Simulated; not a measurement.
# SiF6C2, PBE: a self-consistent calculation at fixed positions

Program: an electronic-structure code (development build), plane waves with its own PAW datasets. The cell is a known structure type with other elements put in, then strained and with its atoms displaced. It was generated, and needn't be a real material.

## Input

Lengths are in Å, energies in eV and positions fractional. Keys for the starting density, mixing and convergence are left out.

```yaml
crystal:
  lattice:
    - [5.872444, -0.050374, 0.024353]
    - [-2.979848, 5.060267, 0.03357]
    - [0.020168, 0.043744, 4.881325]
  atoms:
    - { symbol: Si, position: [0.005076, 0.013027, 0.026183] }
    - { symbol: F, position: [0.153076, 0.868737, 0.213521] }
    - { symbol: F, position: [0.121172, 0.25606, 0.193574] }
    - { symbol: F, position: [0.722335, 0.832578, 0.219069] }
    - { symbol: F, position: [0.851436, 0.14364, 0.841504] }
    - { symbol: F, position: [0.291209, 0.146849, 0.795583] }
    - { symbol: F, position: [0.906393, 0.768246, 0.781438] }
    - { symbol: C, position: [0.353247, 0.702944, 0.251614] }
    - { symbol: C, position: [0.654862, 0.337228, 0.799823] }
kpoints:
  mp_grid: { grid: [4, 4, 4], shift: [0.5, 0.5, 0.0] }
magnetization:
  spin_polarized: false
scf:
  occupations: { method: fermi_dirac, width: 0.0568 }
  lower_state_search: "off"
hamiltonian:
  pseudopotentials: { kind: paw }
  xc: pbe
basis:
  ecutwfc: 420
```

## Result

- Free energy: -5975.6215 eV per cell, -663.9579 eV per atom (its zero depends on the PAW datasets)
- Energy extrapolated to zero smearing: -5975.5645 eV per cell
- Valence electrons: 54
- k-points at the start of the run: 32
- Spin: not polarised

Electrons near each atom are the smooth valence density's integral over a sphere (radii in Å: Si 1.40, F 0.96, C 1.06). The spheres may overlap, only waves up to 11 Å⁻¹ are summed, and the values aren't ionic charges.

| Atom | Electrons |
|---|---|
| Si 1 | 8.17 |
| F 2 | 6.72 |
| F 3 | 6.89 |
| F 4 | 6.74 |
| F 5 | 6.75 |
| F 6 | 6.70 |
| F 7 | 6.73 |
| C 8 | 2.85 |
| C 9 | 2.84 |

Long-wave Fourier components of the smooth valence density, as its integral over the cell times exp(-iG·r), in electrons:

| h k l | d, Å | Re | Im |
|---|---|---|---|
| 1 -1 0 | 5.111 | 13.5 | -1.29 |
| 1 0 0 | 5.034 | 13.5 | -0.80 |
| 0 1 0 | 5.034 | 15.6 | 0.25 |
| 0 0 1 | 4.881 | 14.3 | -1.13 |
| 0 1 1 | 3.536 | 15.6 | -3.58 |
| 1 0 1 | 3.533 | -2.93 | 0.79 |
| 1 -1 -1 | 3.533 | -6.34 | 2.02 |
| 1 -1 1 | 3.526 | 14.0 | 0.50 |
| 1 0 -1 | 3.476 | 13.4 | 0.80 |
| 0 1 -1 | 3.473 | -4.93 | -3.40 |
| 2 -1 0 | 2.936 | -3.68 | 0.56 |
| 1 -2 0 | 2.936 | -2.38 | -1.87 |
| 1 1 0 | 2.892 | -0.99 | -0.47 |
| 2 -2 0 | 2.555 | -11.7 | -0.56 |

This state isn't known to be the ground state.
